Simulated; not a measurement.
# Na2Se4As2K4, LDA: a self-consistent calculation at fixed positions

Program: an electronic-structure code (development build), plane waves with its own PAW datasets. The cell is a known structure type with other elements put in, at an estimated volume, with no exact symmetry. It was generated, and needn't be a real material.

## Input

Lengths are in Å, energies in eV and positions fractional. Keys for the starting density, mixing and convergence are left out.

```yaml
crystal:
  lattice:
    - [-0.06440847, -0.25621225, 7.07432173]
    - [6.71401058, 0.09879857, -0.06429454]
    - [3.50074773, 8.05208082, -3.85804725]
  atoms:
    - { symbol: Na, position: [0.221504, 0.018518, 0.953189] }
    - { symbol: Na, position: [0.75267, 0.957486, 0.012038] }
    - { symbol: Se, position: [0.601652, 0.613989, 0.218198] }
    - { symbol: Se, position: [0.33071, 0.391807, 0.755717] }
    - { symbol: Se, position: [0.905904, 0.835957, 0.808557] }
    - { symbol: Se, position: [0.058508, 0.20729, 0.188547] }
    - { symbol: As, position: [0.71122, 0.5347, 0.975236] }
    - { symbol: As, position: [0.215664, 0.479249, 0.008495] }
    - { symbol: K, position: [0.834129, 0.409109, 0.663655] }
    - { symbol: K, position: [0.19078, 0.600841, 0.354037] }
    - { symbol: K, position: [0.687562, 0.071184, 0.308216] }
    - { symbol: K, position: [0.335857, 0.913804, 0.643247] }
kpoints:
  mp_grid: { grid: [3, 3, 3], shift: [0.5, 0.0, 0.5] }
magnetization:
  spin_polarized: false
scf:
  occupations: { method: fermi_dirac, width: 0.1286 }
  lower_state_search: "off"
hamiltonian:
  pseudopotentials: { kind: paw }
  xc: lda
basis:
  ecutwfc: 420
```

## Result

- Free energy: -40004.1558 eV per cell, -3333.6796 eV per atom (its zero depends on the PAW datasets)
- Energy extrapolated to zero smearing: -40003.9237 eV per cell
- Valence electrons: 148
- k-points at the start of the run: 14
- Spin: not polarised

Electrons near each atom are the smooth valence density's integral over a sphere (radii in Å: Na 1.40, Se 1.40, As 1.40, K 1.40). The spheres may overlap, only waves up to 11 Å⁻¹ are summed, and the values aren't ionic charges.

| Atom | Electrons |
|---|---|
| Na 1 | 8.35 |
| Na 2 | 8.28 |
| Se 3 | 14.85 |
| Se 4 | 14.88 |
| Se 5 | 14.93 |
| Se 6 | 14.92 |
| As 7 | 13.71 |
| As 8 | 13.74 |
| K 9 | 7.82 |
| K 10 | 7.83 |
| K 11 | 7.81 |
| K 12 | 7.83 |

Long-wave Fourier components of the smooth valence density, as its integral over the cell times exp(-iG·r), in electrons:

| h k l | d, Å | Re | Im |
|---|---|---|---|
| 0 0 1 | 7.857 | 42.1 | 2.96 |
| 1 0 -1 | 6.621 | -1.73 | 1.32 |
| 1 0 0 | 6.272 | 7.83 | -1.16 |
| 0 1 1 | 6.235 | -13.8 | 2.71 |
| 0 1 0 | 6.111 | -20.7 | 2.19 |
| 1 -1 -1 | 4.906 | 2.82 | -0.28 |
| 1 1 0 | 4.823 | -4.49 | -1.06 |
| 1 0 -2 | 4.360 | 3.43 | -4.27 |
| 1 -1 -2 | 4.300 | -30.7 | -11.7 |
| 0 1 2 | 4.186 | -13.6 | 9.23 |
| 1 1 -1 | 4.165 | 16.4 | 3.70 |
| 0 1 -1 | 4.074 | -2.32 | -0.06 |
| 1 0 1 | 4.068 | 15.4 | 7.40 |
| 1 1 1 | 4.057 | -29.3 | -6.72 |

This state isn't known to be the ground state.
